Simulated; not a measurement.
# PdO2Ca2Br2, r2SCAN: a self-consistent calculation at fixed positions

Program: an electronic-structure code (development build), plane waves with its own PAW datasets. The cell is a known structure type with other elements put in, at an estimated volume. It was generated, and needn't be a real material.

## Input

Lengths are in Å, energies in eV and positions fractional. Keys for the starting density, mixing and convergence are left out.

```yaml
crystal:
  lattice:
    - [0.0, 3.861138, 0.0]
    - [3.861138, 0.0, 0.0]
    - [1.930569, 1.930569, -8.601122]
  atoms:
    - { symbol: Pd, position: [0.0, 0.0, 0.0] }
    - { symbol: O, position: [0.5, 0.0, 0.0] }
    - { symbol: O, position: [0.0, 0.5, 0.0] }
    - { symbol: Ca, position: [0.4097, 0.4097, 0.1806] }
    - { symbol: Ca, position: [0.5903, 0.5903, 0.8194] }
    - { symbol: Br, position: [0.1707, 0.1707, 0.6586] }
    - { symbol: Br, position: [0.8293, 0.8293, 0.3414] }
kpoints:
  mp_grid: { grid: [5, 5, 2], shift: [0.0, 0.0, 0.0] }
magnetization:
  spin_polarized: false
scf:
  occupations: { method: fermi_dirac, width: 0.0173 }
  lower_state_search: "off"
hamiltonian:
  pseudopotentials: { kind: paw }
  xc: r2scan
total_charge: -2
basis:
  ecutwfc: 500
```

## Result

- Free energy: -17337.0811 eV per cell, -2476.7259 eV per atom (its zero depends on the PAW datasets)
- Energy extrapolated to zero smearing: -17337.0766 eV per cell
- Valence electrons: 66
- k-points at the start of the run: 18
- Spin: not polarised

Electrons near each atom are the smooth valence density's integral over a sphere (radii in Å: Pd 1.40, O 0.95, Ca 1.40, Br 1.40). The spheres may overlap, only waves up to 11 Å⁻¹ are summed, and the values aren't ionic charges.

| Atom | Electrons |
|---|---|
| Pd 1 | 18.49 |
| O 2 | 5.88 |
| O 3 | 5.88 |
| Ca 4 | 8.72 |
| Ca 5 | 8.72 |
| Br 6 | 6.29 |
| Br 7 | 6.29 |

Long-wave Fourier components of the smooth valence density, as its integral over the cell times exp(-iG·r), in electrons:

| h k l | d, Å | Re | Im |
|---|---|---|---|
| 0 0 1 | 8.601 | 29.6 | 0.00 |
| 0 0 2 | 4.301 | 12.1 | 0.00 |
| 0 1 0 | 3.767 | 6.18 | 0.00 |
| 0 1 1 | 3.767 | 6.18 | 0.00 |
| 1 0 0 | 3.767 | 6.18 | 0.00 |
| 1 0 1 | 3.767 | 6.18 | 0.00 |
| 0 1 2 | 3.203 | 7.32 | 0.00 |
| 0 1 -1 | 3.203 | 7.32 | 0.00 |
| 1 0 2 | 3.203 | 7.32 | 0.00 |
| 1 0 -1 | 3.203 | 7.32 | 0.00 |
| 0 0 3 | 2.867 | 14.6 | 0.00 |
| 1 1 1 | 2.730 | 17.6 | 0.00 |
| 1 -1 0 | 2.730 | 17.6 | 0.00 |
| 1 1 0 | 2.602 | 4.09 | 0.00 |

This state isn't known to be the ground state.
